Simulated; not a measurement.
# Lu4Si4Mn4, a composed functional: a self-consistent calculation at fixed positions

Program: an electronic-structure code (development build), plane waves with its own PAW datasets. The cell is a slab in vacuum. It was generated, and needn't be a real material.

## Input

Lengths are in Å, energies in eV and positions fractional. Keys for the starting density, mixing and convergence are left out.

```yaml
crystal:
  lattice:
    - [4.052375, 0.0, 0.0]
    - [-0.250328, 10.446819, 0.0]
    - [0.0, 0.0, 17.177696]
  atoms:
    - { symbol: Lu, position: [0.319529, 0.59163, 0.060261] }
    - { symbol: Lu, position: [0.719306, 0.106234, 0.048801] }
    - { symbol: Lu, position: [0.196098, 0.426367, 0.259412] }
    - { symbol: Lu, position: [0.783913, 0.997098, 0.245034] }
    - { symbol: Si, position: [0.172668, 0.306188, 0.02602] }
    - { symbol: Si, position: [0.730496, 0.622682, 0.157821] }
    - { symbol: Si, position: [0.216834, 0.953375, 0.121389] }
    - { symbol: Si, position: [0.7353, 0.27093, 0.253334] }
    - { symbol: Mn, position: [0.27465, 0.764992, 0.197566] }
    - { symbol: Mn, position: [0.743642, 0.376925, 0.131103] }
    - { symbol: Mn, position: [0.269077, 0.177776, 0.17272] }
    - { symbol: Mn, position: [0.761468, 0.843046, 0.082372] }
kpoints:
  mp_grid: { grid: [5, 2, 1], shift: [0.0, 0.5, 0.0] }
magnetization:
  spin_polarized: false
scf:
  occupations: { method: methfessel_paxton, width: 0.036 }
  lower_state_search: "off"
hamiltonian:
  pseudopotentials: { kind: paw }
  xc: { exchange: r2scan, correlation: pbe }
basis:
  ecutwfc: 500
```

## Result

- Free energy: -77125.5675 eV per cell, -6427.1306 eV per atom (its zero depends on the PAW datasets)
- Energy extrapolated to zero smearing: -77125.5678 eV per cell
- Valence electrons: 176
- k-points at the start of the run: 5
- Spin: not polarised

Electrons near each atom are the smooth valence density's integral over a sphere (radii in Å: Lu 1.40, Si 1.40, Mn 1.40). The spheres may overlap, only waves up to 11 Å⁻¹ are summed, and the values aren't ionic charges.

| Atom | Electrons |
|---|---|
| Lu 1 | 22.89 |
| Lu 2 | 22.85 |
| Lu 3 | 22.89 |
| Lu 4 | 22.75 |
| Si 5 | 3.07 |
| Si 6 | 3.52 |
| Si 7 | 3.71 |
| Si 8 | 3.59 |
| Mn 9 | 14.30 |
| Mn 10 | 14.37 |
| Mn 11 | 14.40 |
| Mn 12 | 14.42 |

Long-wave Fourier components of the smooth valence density, as the integral over the cell of the density times exp(-iG·r), in electrons:

| h k l | d, Å | Re | Im |
|---|---|---|---|
| 0 0 1 | 17.178 | 89.0 | -121 |
| 0 1 0 | 10.447 | 5.75 | -12.2 |
| 0 1 1 | 8.926 | -5.97 | -3.90 |
| 0 1 -1 | 8.926 | 14.8 | 3.26 |
| 0 0 2 | 8.589 | -25.2 | -83.3 |
| 0 1 2 | 6.635 | 1.18 | 5.27 |
| 0 1 -2 | 6.635 | -3.33 | 13.5 |
| 0 0 3 | 5.726 | -12.9 | -7.99 |
| 0 2 0 | 5.223 | 19.6 | -3.75 |
| 0 1 3 | 5.021 | 8.28 | 2.27 |
| 0 1 -3 | 5.021 | -13.5 | -5.13 |
| 0 2 1 | 4.997 | 13.2 | -37.7 |
| 0 2 -1 | 4.997 | -12.1 | -6.17 |
| 0 2 2 | 4.463 | -21.5 | -28.8 |

This state isn't known to be the ground state. Spin polarisation was switched off, and a magnetic state may lie much lower.
